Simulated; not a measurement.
# Al4Li9, PBE: a self-consistent calculation at fixed positions

Program: an electronic-structure code (development build), plane waves with its own PAW datasets. The cell matches entry 1563404 of the Crystallography Open Database, at 1.040 times its volume per atom.

## Input

Lengths are in Å, energies in eV and positions fractional. Keys for the starting density, mixing and convergence are left out.

```yaml
crystal:
  lattice:
    - [0.0, 4.563079, 0.0]
    - [9.581847, -2.281539, 0.0]
    - [1.440053, 0.0, -5.303924]
  atoms:
    - { symbol: Al, position: [0.8497, 0.6994, 0.21378] }
    - { symbol: Al, position: [0.1503, 0.3006, 0.78622] }
    - { symbol: Al, position: [0.38538, 0.77076, 0.93571] }
    - { symbol: Al, position: [0.61462, 0.22924, 0.06429] }
    - { symbol: Li, position: [0.0, 0.0, 0.0] }
    - { symbol: Li, position: [0.9144, 0.8288, 0.641] }
    - { symbol: Li, position: [0.0856, 0.1712, 0.359] }
    - { symbol: Li, position: [0.23302, 0.46604, 0.1569] }
    - { symbol: Li, position: [0.76698, 0.53396, 0.8431] }
    - { symbol: Li, position: [0.3081, 0.6162, 0.5235] }
    - { symbol: Li, position: [0.6919, 0.3838, 0.4765] }
    - { symbol: Li, position: [0.45656, 0.91312, 0.3255] }
    - { symbol: Li, position: [0.54344, 0.08688, 0.6745] }
kpoints:
  mp_grid: { grid: [4, 2, 4], shift: [0.0, 0.5, 0.5] }
magnetization:
  spin_polarized: false
scf:
  occupations: { method: fermi_dirac }
  lower_state_search: "off"
hamiltonian:
  pseudopotentials: { kind: paw }
  xc: pbe
basis:
  ecutwfc: 420
```

## Result

- Free energy: -3994.0751 eV per cell, -307.2365 eV per atom (its zero depends on the PAW datasets)
- Energy extrapolated to zero smearing: -3993.9976 eV per cell
- Valence electrons: 39
- k-points at the start of the run: 16
- Spin: not polarised

Electrons near each atom are the smooth valence density's integral over a sphere (radii in Å: Al 1.40, Li 1.40). The spheres may overlap, only waves up to 11 Å⁻¹ are summed, and the values aren't ionic charges.

| Atom | Electrons |
|---|---|
| Al 1 | 1.92 |
| Al 2 | 1.92 |
| Al 3 | 1.92 |
| Al 4 | 1.92 |
| Li 5 | 2.60 |
| Li 6 | 2.65 |
| Li 7 | 2.65 |
| Li 8 | 2.59 |
| Li 9 | 2.59 |
| Li 10 | 2.64 |
| Li 11 | 2.64 |
| Li 12 | 2.59 |
| Li 13 | 2.59 |

Long-wave Fourier components of the smooth valence density, as its integral over the cell times exp(-iG·r), in electrons:

| h k l | d, Å | Re | Im |
|---|---|---|---|
| 0 1 0 | 9.247 | -0.35 | 0.00 |
| 0 0 1 | 5.304 | -0.85 | 0.00 |
| 0 1 1 | 5.230 | -0.25 | 0.00 |
| 0 2 0 | 4.623 | 1.06 | 0.00 |
| 1 0 0 | 4.430 | 0.16 | 0.00 |
| 1 -1 0 | 4.430 | 0.16 | 0.00 |
| 0 1 -1 | 4.155 | 1.01 | 0.00 |
| 0 2 1 | 4.050 | 2.91 | 0.00 |
| 1 -2 0 | 3.668 | 0.62 | 0.00 |
| 1 1 0 | 3.668 | 0.61 | 0.00 |
| 1 0 1 | 3.510 | -1.18 | 0.00 |
| 1 -1 -1 | 3.510 | -1.19 | 0.00 |
| 1 0 -1 | 3.300 | 5.99 | 0.00 |
| 1 -1 1 | 3.300 | 6.01 | 0.00 |

This state isn't known to be the ground state.
